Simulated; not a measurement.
# IrO5HBa2Sr, r2SCAN: a self-consistent calculation at fixed positions

Program: an electronic-structure code (development build), plane waves with its own PAW datasets. The cell is a crystal's, with a point defect. It was generated, and needn't be a real material.

## Input

Lengths are in Å, energies in eV and positions fractional. Keys for the starting density, mixing and convergence are left out.

```yaml
crystal:
  lattice:
    - [6.026511, 0.032381, 0.018164]
    - [2.997602, 5.242241, 0.019928]
    - [2.993645, 1.751437, 4.8723]
  atoms:
    - { symbol: Ir, position: [0.482995, 0.477478, 0.533693] }
    - { symbol: O, position: [0.699655, 0.740208, 0.25157] }
    - { symbol: O, position: [0.24769, 0.75539, 0.747604] }
    - { symbol: O, position: [0.7356, 0.286034, 0.697037] }
    - { symbol: O, position: [0.233945, 0.28972, 0.734874] }
    - { symbol: H, position: [0.315033, 0.691151, 0.308921] }
    - { symbol: O, position: [0.678031, 0.334281, 0.303049] }
    - { symbol: Ba, position: [0.272179, 0.244748, 0.26647] }
    - { symbol: Ba, position: [0.733194, 0.736767, 0.744406] }
    - { symbol: Sr, position: [0.998053, 0.987429, 0.976201] }
kpoints:
  mp_grid: { grid: [4, 4, 4], shift: [0.5, 0.5, 0.5] }
magnetization:
  spin_polarized: false
scf:
  occupations: { method: fermi_dirac }
  lower_state_search: "off"
hamiltonian:
  pseudopotentials: { kind: paw }
  xc: r2scan
total_charge: -1
basis:
  ecutwfc: 500
```

## Result

- Free energy: -30283.0740 eV per cell, -3028.3074 eV per atom (its zero depends on the PAW datasets)
- Energy extrapolated to zero smearing: -30282.9878 eV per cell
- Valence electrons: 79
- k-points at the start of the run: 32
- Spin: not polarised

Electrons near each atom are the smooth valence density's integral over a sphere (radii in Å: Ir 1.40, O 0.95, H 0.66, Ba 1.40, Sr 1.40). The spheres may overlap, only waves up to 11 Å⁻¹ are summed, and the values aren't ionic charges.

| Atom | Electrons |
|---|---|
| Ir 1 | 18.00 |
| O 2 | 5.71 |
| O 3 | 5.80 |
| O 4 | 5.87 |
| O 5 | 5.80 |
| H 6 | 0.75 |
| O 7 | 6.08 |
| Ba 8 | 7.40 |
| Ba 9 | 7.39 |
| Sr 10 | 8.67 |

Long-wave Fourier components of the smooth valence density, as its integral over the cell times exp(-iG·r), in electrons:

| h k l | d, Å | Re | Im |
|---|---|---|---|
| 1 1 1 | 4.920 | -9.71 | 6.07 |
| 0 1 0 | 4.918 | -12.4 | -4.89 |
| 1 0 0 | 4.911 | -12.1 | 2.52 |
| 0 0 1 | 4.860 | -11.5 | 8.60 |
| 0 1 1 | 4.249 | 16.0 | 4.44 |
| 1 1 0 | 4.247 | 14.4 | 0.79 |
| 1 0 1 | 4.241 | 23.7 | 2.30 |
| 1 2 1 | 3.019 | 10.3 | 6.83 |
| 2 1 1 | 3.013 | 16.8 | -1.04 |
| 1 -1 0 | 3.013 | 18.0 | -3.19 |
| 1 1 2 | 2.990 | 16.9 | 3.00 |
| 0 1 -1 | 2.989 | 16.3 | 5.60 |
| 1 0 -1 | 2.988 | 9.19 | -3.19 |
| 0 2 1 | 2.572 | -3.09 | -5.78 |

This state isn't known to be the ground state.
